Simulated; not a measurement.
# Si4Rh4, PBE: a self-consistent calculation at fixed positions

Program: an electronic-structure code (development build), plane waves with its own PAW datasets. The cell is a crystal's, with a point defect. It was generated, and needn't be a real material.

## Input

Lengths are in Å, energies in eV and positions fractional. Keys for the starting density, mixing and convergence are left out.

```yaml
crystal:
  lattice:
    - [4.728064, 0.121772, 0.034015]
    - [0.121241, 4.505548, 0.003433]
    - [2.271671, 0.061298, 5.147231]
  atoms:
    - { symbol: Si, position: [0.260348, 0.828165, 0.152997] }
    - { symbol: Rh, position: [0.293972, 0.349458, 0.38028] }
    - { symbol: Rh, position: [0.747167, 0.024689, 0.947738] }
    - { symbol: Rh, position: [0.69698, 0.651663, 0.571659] }
    - { symbol: Si, position: [0.20106, 0.827978, 0.625141] }
    - { symbol: Rh, position: [0.382413, 0.384482, 0.882538] }
    - { symbol: Si, position: [0.769857, 0.152099, 0.43473] }
    - { symbol: Si, position: [0.651546, 0.588971, 0.126074] }
kpoints:
  mp_grid: { grid: [4, 4, 4], shift: [0.0, 0.5, 0.5] }
magnetization:
  spin_polarized: false
scf:
  occupations: { method: fermi_dirac, width: 0.0199 }
  lower_state_search: "off"
hamiltonian:
  pseudopotentials: { kind: paw }
  xc: pbe
basis:
  ecutwfc: 420
```

## Result

- Free energy: -28153.3340 eV per cell, -3519.1668 eV per atom (its zero depends on the PAW datasets)
- Energy extrapolated to zero smearing: -28153.3305 eV per cell
- Valence electrons: 84
- k-points at the start of the run: 32
- Spin: not polarised

Electrons near each atom are the smooth valence density's integral over a sphere (radii in Å: Si 1.40, Rh 1.40). The spheres may overlap, only waves up to 11 Å⁻¹ are summed, and the values aren't ionic charges.

| Atom | Electrons |
|---|---|
| Si 1 | 4.02 |
| Rh 2 | 16.84 |
| Rh 3 | 16.80 |
| Rh 4 | 17.00 |
| Si 5 | 3.75 |
| Rh 6 | 16.88 |
| Si 7 | 3.73 |
| Si 8 | 4.75 |

Long-wave Fourier components of the smooth valence density, as its integral over the cell times exp(-iG·r), in electrons:

| h k l | d, Å | Re | Im |
|---|---|---|---|
| 0 0 1 | 5.131 | -0.06 | 7.57 |
| 0 1 0 | 4.501 | -11.2 | -7.73 |
| 1 0 0 | 4.308 | -18.8 | 3.86 |
| 1 0 1 | 4.273 | -13.4 | -1.26 |
| 0 1 1 | 3.385 | 9.32 | -7.60 |
| 0 1 -1 | 3.382 | 18.5 | -7.73 |
| 1 1 0 | 3.189 | -7.34 | 20.5 |
| 1 1 1 | 3.176 | 9.93 | 21.7 |
| 1 -1 0 | 3.041 | 28.1 | 10.7 |
| 1 -1 1 | 3.027 | -8.49 | 13.7 |
| 1 0 -1 | 2.785 | 7.35 | 6.74 |
| 1 0 2 | 2.756 | 13.1 | 6.11 |
| 0 0 2 | 2.565 | 14.7 | 15.5 |
| 1 1 -1 | 2.401 | 10.9 | 12.9 |

This state isn't known to be the ground state.
